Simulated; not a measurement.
# NiV2Se4, PBE: a self-consistent calculation at fixed positions

Program: an electronic-structure code (development build), plane waves with its own PAW datasets. The cell matches entry 1008112 of the Crystallography Open Database, at 1.011 times its volume per atom.

## Input

Lengths are in Å, energies in eV and positions fractional. Keys for the starting density, mixing and convergence are left out.

```yaml
crystal:
  lattice:
    - [0.0, 3.45005, 0.0]
    - [3.082661, -1.725025, 0.0]
    - [0.303488, 0.0, -11.589881]
  atoms:
    - { symbol: Ni, position: [0.0, 0.0, 0.0] }
    - { symbol: V, position: [0.9543, 0.9086, 0.7408] }
    - { symbol: V, position: [0.0457, 0.0914, 0.2592] }
    - { symbol: Se, position: [0.3355, 0.671, 0.6375] }
    - { symbol: Se, position: [0.6645, 0.329, 0.3625] }
    - { symbol: Se, position: [0.338, 0.676, 0.1108] }
    - { symbol: Se, position: [0.662, 0.324, 0.8892] }
kpoints:
  mp_grid: { grid: [6, 6, 2], shift: [0.0, 0.0, 0.5] }
magnetization:
  spin_polarized: false
scf:
  occupations: { method: fermi_dirac, width: 0.107 }
  lower_state_search: "off"
hamiltonian:
  pseudopotentials: { kind: paw }
  xc: pbe
basis:
  ecutwfc: 420
```

## Result

- Free energy: -33543.0574 eV per cell, -4791.8653 eV per atom (its zero depends on the PAW datasets)
- Energy extrapolated to zero smearing: -33542.9143 eV per cell
- Valence electrons: 108
- k-points at the start of the run: 21
- Spin: not polarised

Electrons near each atom are the smooth valence density's integral over a sphere (radii in Å: Ni 1.38, V 1.40, Se 1.40). The spheres may overlap, only waves up to 11 Å⁻¹ are summed, and the values aren't ionic charges.

| Atom | Electrons |
|---|---|
| Ni 1 | 18.04 |
| V 2 | 12.55 |
| V 3 | 12.55 |
| Se 4 | 15.35 |
| Se 5 | 15.35 |
| Se 6 | 15.32 |
| Se 7 | 15.32 |

Long-wave Fourier components of the smooth valence density, as its integral over the cell times exp(-iG·r), in electrons:

| h k l | d, Å | Re | Im |
|---|---|---|---|
| 0 0 1 | 11.590 | 19.8 | 0.00 |
| 0 0 2 | 5.795 | -5.30 | 0.00 |
| 0 0 3 | 3.863 | 27.4 | 0.00 |
| 0 1 0 | 3.082 | 7.56 | 0.00 |
| 1 0 0 | 3.010 | 7.04 | 0.00 |
| 1 -1 0 | 3.010 | 7.04 | 0.00 |
| 0 1 1 | 2.998 | 0.75 | 0.00 |
| 0 1 -1 | 2.959 | 23.1 | 0.00 |
| 1 0 1 | 2.923 | 8.68 | 0.00 |
| 1 -1 -1 | 2.923 | 8.68 | 0.00 |
| 1 0 -1 | 2.905 | 13.3 | 0.00 |
| 1 -1 1 | 2.905 | 13.3 | 0.00 |
| 0 0 4 | 2.897 | -10.9 | 0.00 |
| 0 1 2 | 2.751 | 36.8 | 0.00 |

This state isn't known to be the ground state.
